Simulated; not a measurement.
# Y2Si2I7, r2SCAN: a self-consistent calculation at fixed positions

Program: an electronic-structure code (development build), plane waves with its own PAW datasets. The cell is a known structure type with other elements put in, at an estimated volume. It was generated, and needn't be a real material.

## Input

Lengths are in Å, energies in eV and positions fractional. Keys for the starting density, mixing and convergence are left out.

```yaml
crystal:
  lattice:
    - [4.827685, 6.298692, 0.0]
    - [4.827685, -6.298692, 0.0]
    - [1.347649, 0.0, -6.493861]
  atoms:
    - { symbol: "Y", position: [0.30629, 0.69371, 0.0] }
    - { symbol: "Y", position: [0.69371, 0.30629, 0.0] }
    - { symbol: Si, position: [0.21793, 0.21793, 0.58666] }
    - { symbol: Si, position: [0.78207, 0.78207, 0.41334] }
    - { symbol: I, position: [0.0, 0.0, 0.5] }
    - { symbol: I, position: [0.3796, 0.3796, 0.2845] }
    - { symbol: I, position: [0.6204, 0.6204, 0.7155] }
    - { symbol: I, position: [0.38517, 0.08623, 0.7777] }
    - { symbol: I, position: [0.91377, 0.61483, 0.2223] }
    - { symbol: I, position: [0.61483, 0.91377, 0.2223] }
    - { symbol: I, position: [0.08623, 0.38517, 0.7777] }
kpoints:
  mp_grid: { grid: [3, 3, 3], shift: [0.5, 0.5, 0.5] }
magnetization:
  spin_polarized: false
scf:
  occupations: { method: fermi_dirac, width: 0.0146 }
  lower_state_search: "off"
hamiltonian:
  pseudopotentials: { kind: paw }
  xc: r2scan
basis:
  ecutwfc: 500
```

## Result

- Free energy: -61689.1987 eV per cell, -5608.1090 eV per atom (its zero depends on the PAW datasets)
- Energy extrapolated to zero smearing: -61689.1967 eV per cell
- Valence electrons: 149
- k-points at the start of the run: 10
- Spin: not polarised

Electrons near each atom are the smooth valence density's integral over a sphere (radii in Å: Y 1.40, Si 1.40, I 1.40). The spheres may overlap, only waves up to 11 Å⁻¹ are summed, and the values aren't ionic charges.

| Atom | Electrons |
|---|---|
| Y 1 | 8.83 |
| Y 2 | 8.83 |
| Si 3 | 4.39 |
| Si 4 | 4.39 |
| I 5 | 15.43 |
| I 6 | 15.29 |
| I 7 | 15.29 |
| I 8 | 15.26 |
| I 9 | 15.26 |
| I 10 | 15.26 |
| I 11 | 15.26 |

Long-wave Fourier components of the smooth valence density, as its integral over the cell times exp(-iG·r), in electrons:

| h k l | d, Å | Re | Im |
|---|---|---|---|
| 0 1 0 | 7.561 | -8.97 | 0.00 |
| 1 0 0 | 7.561 | -8.97 | 0.00 |
| 0 0 1 | 6.494 | 1.74 | 0.00 |
| 1 -1 0 | 6.299 | 19.1 | 0.00 |
| 0 1 1 | 5.377 | 0.57 | 0.00 |
| 1 0 1 | 5.377 | 0.57 | 0.00 |
| 1 1 0 | 4.727 | -27.0 | 0.00 |
| 0 1 -1 | 4.573 | -29.9 | 0.00 |
| 1 0 -1 | 4.573 | -29.9 | 0.00 |
| 1 -1 1 | 4.521 | -36.7 | 0.00 |
| 1 -1 -1 | 4.521 | -36.7 | 0.00 |
| 1 1 1 | 4.255 | 30.4 | 0.00 |
| 1 -2 0 | 3.838 | 2.66 | 0.00 |
| 2 -1 0 | 3.838 | 2.66 | 0.00 |

This state isn't known to be the ground state.
